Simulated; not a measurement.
# NBrH4, PBE: a self-consistent calculation at fixed positions

Program: an electronic-structure code (development build), plane waves with its own PAW datasets. The cell is disordered. It was generated, and needn't be a real material.

## Input

Lengths are in Å, energies in eV and positions fractional. Keys for the starting density, mixing and convergence are left out.

```yaml
crystal:
  lattice:
    - [4.052453, -1.017181, 0.377653]
    - [-0.508481, 4.509876, -0.550332]
    - [0.335111, 0.174472, 3.922774]
  atoms:
    - { symbol: "N", position: [0.281442, 0.721468, 0.219226] }
    - { symbol: Br, position: [0.97554, 0.101668, 0.939532] }
    - { symbol: H, position: [0.703618, 0.7043, 0.425274] }
    - { symbol: H, position: [0.545994, 0.371205, 0.166284] }
    - { symbol: H, position: [0.823309, 0.536583, 0.738197] }
    - { symbol: H, position: [0.412378, 0.843879, 0.706652] }
kpoints:
  mp_grid: { grid: [5, 4, 5], shift: [0.5, 0.5, 0.5] }
magnetization:
  spin_polarized: false
scf:
  occupations: { method: fermi_dirac }
  lower_state_search: "off"
hamiltonian:
  pseudopotentials: { kind: paw }
  xc: pbe
basis:
  ecutwfc: 420
```

## Result

- Free energy: -3219.3534 eV per cell, -536.5589 eV per atom (its zero depends on the PAW datasets)
- Energy extrapolated to zero smearing: -3219.3026 eV per cell
- Valence electrons: 16
- k-points at the start of the run: 50
- Spin: not polarised

Electrons near each atom are the smooth valence density's integral over a sphere (radii in Å: N 1.02, Br 1.40, H 0.66). The spheres may overlap, only waves up to 11 Å⁻¹ are summed, and the values aren't ionic charges.

| Atom | Electrons |
|---|---|
| N 1 | 4.12 |
| Br 2 | 5.79 |
| H 3 | 0.41 |
| H 4 | 0.40 |
| H 5 | 0.42 |
| H 6 | 0.40 |

Long-wave Fourier components of the smooth valence density, as its integral over the cell times exp(-iG·r), in electrons:

| h k l | d, Å | Re | Im |
|---|---|---|---|
| 0 1 0 | 4.268 | 1.78 | 2.26 |
| 0 0 1 | 3.888 | 3.92 | -1.84 |
| 1 0 0 | 3.879 | 2.12 | -2.04 |
| 1 -1 0 | 3.555 | -0.62 | 3.02 |
| 1 0 1 | 2.961 | -0.73 | 1.38 |
| 0 1 -1 | 2.918 | -1.19 | -3.08 |
| 1 -1 1 | 2.851 | 1.27 | 4.12 |
| 0 1 1 | 2.831 | 4.50 | -0.13 |
| 1 0 -1 | 2.572 | 4.24 | -2.00 |
| 1 1 0 | 2.473 | 3.91 | -1.71 |
| 1 -1 -1 | 2.443 | 0.06 | -0.86 |
| 1 -2 0 | 2.227 | 1.27 | 3.90 |
| 1 1 1 | 2.158 | 2.52 | -2.21 |
| 0 2 0 | 2.134 | -1.74 | -1.51 |

This state isn't known to be the ground state.
